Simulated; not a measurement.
# NbBeF6WSr2O6Co, PBE: a self-consistent calculation at fixed positions

Program: an electronic-structure code (development build), plane waves with its own PAW datasets. The cell is a stack of two films. It was generated, and needn't be a real material.

## Input

Lengths are in Å, energies in eV and positions fractional. Keys for the starting density, mixing and convergence are left out.

```yaml
crystal:
  lattice:
    - [5.675155, 0.008176, -0.007987]
    - [2.736254, 4.870526, -0.02208]
    - [-0.013831, -0.036968, 9.861768]
  atoms:
    - { symbol: Nb, position: [0.173745, 0.184911, 0.303751] }
    - { symbol: Be, position: [0.849925, 0.828808, 0.059071] }
    - { symbol: F, position: [0.291413, 0.36382, 0.409159] }
    - { symbol: F, position: [0.981764, 0.509756, 0.174771] }
    - { symbol: F, position: [0.011254, 0.029226, 0.17048] }
    - { symbol: F, position: [0.312562, 0.858983, 0.406901] }
    - { symbol: F, position: [0.846138, 0.351643, 0.394419] }
    - { symbol: F, position: [0.442304, 0.038765, 0.201396] }
    - { symbol: W, position: [0.325872, 0.191036, 0.770429] }
    - { symbol: Sr, position: [0.65918, 0.517345, 0.885325] }
    - { symbol: Sr, position: [0.97678, 0.83596, 0.651936] }
    - { symbol: O, position: [0.495295, 0.346508, 0.661035] }
    - { symbol: O, position: [0.157783, 0.535101, 0.880165] }
    - { symbol: O, position: [0.152891, 0.009004, 0.876991] }
    - { symbol: O, position: [0.502506, 0.836838, 0.656389] }
    - { symbol: O, position: [0.648805, 0.009436, 0.896938] }
    - { symbol: O, position: [0.007537, 0.346832, 0.664318] }
    - { symbol: Co, position: [0.674926, 0.494889, 0.543556] }
kpoints:
  mp_grid: { grid: [4, 4, 2], shift: [0.5, 0.5, 0.5] }
magnetization:
  spin_polarized: false
scf:
  occupations: { method: fermi_dirac }
  lower_state_search: "off"
hamiltonian:
  pseudopotentials: { kind: paw }
  xc: pbe
basis:
  ecutwfc: 420
```

## Result

- Free energy: -35505.9574 eV per cell, -1972.5532 eV per atom (its zero depends on the PAW datasets)
- Energy extrapolated to zero smearing: -35505.7938 eV per cell
- Valence electrons: 144
- k-points at the start of the run: 16
- Spin: not polarised

Electrons near each atom are the smooth valence density's integral over a sphere (radii in Å: Nb 1.40, Be 1.31, F 0.96, W 1.40, Sr 1.40, O 0.95, Co 1.39). The spheres may overlap, only waves up to 11 Å⁻¹ are summed, and the values aren't ionic charges.

| Atom | Electrons |
|---|---|
| Nb 1 | 13.31 |
| Be 2 | 1.30 |
| F 3 | 6.79 |
| F 4 | 6.72 |
| F 5 | 6.72 |
| F 6 | 6.74 |
| F 7 | 6.90 |
| F 8 | 6.92 |
| W 9 | 13.05 |
| Sr 10 | 7.99 |
| Sr 11 | 7.99 |
| O 12 | 5.72 |
| O 13 | 5.62 |
| O 14 | 5.59 |
| O 15 | 5.66 |
| O 16 | 5.63 |
| O 17 | 5.74 |
| Co 18 | 17.25 |

Long-wave Fourier components of the smooth valence density, as its integral over the cell times exp(-iG·r), in electrons:

| h k l | d, Å | Re | Im |
|---|---|---|---|
| 0 0 1 | 9.861 | -19.5 | 15.3 |
| 1 0 0 | 4.944 | 0.42 | -10.9 |
| 0 0 2 | 4.931 | -16.5 | 5.86 |
| 0 1 0 | 4.867 | -5.73 | -22.4 |
| 1 1 0 | 4.861 | -14.1 | -26.7 |
| 1 0 1 | 4.422 | 0.12 | -19.3 |
| 1 0 -1 | 4.417 | 16.1 | 10.7 |
| 0 1 -1 | 4.377 | 23.0 | 13.7 |
| 1 1 -1 | 4.371 | 2.07 | 14.4 |
| 0 1 1 | 4.351 | 12.5 | -2.78 |
| 1 1 1 | 4.349 | -19.0 | 20.5 |
| 1 0 2 | 3.493 | 9.38 | 19.0 |
| 1 0 -2 | 3.489 | -25.3 | 25.3 |
| 0 1 -2 | 3.477 | -29.8 | 11.4 |

This state isn't known to be the ground state.
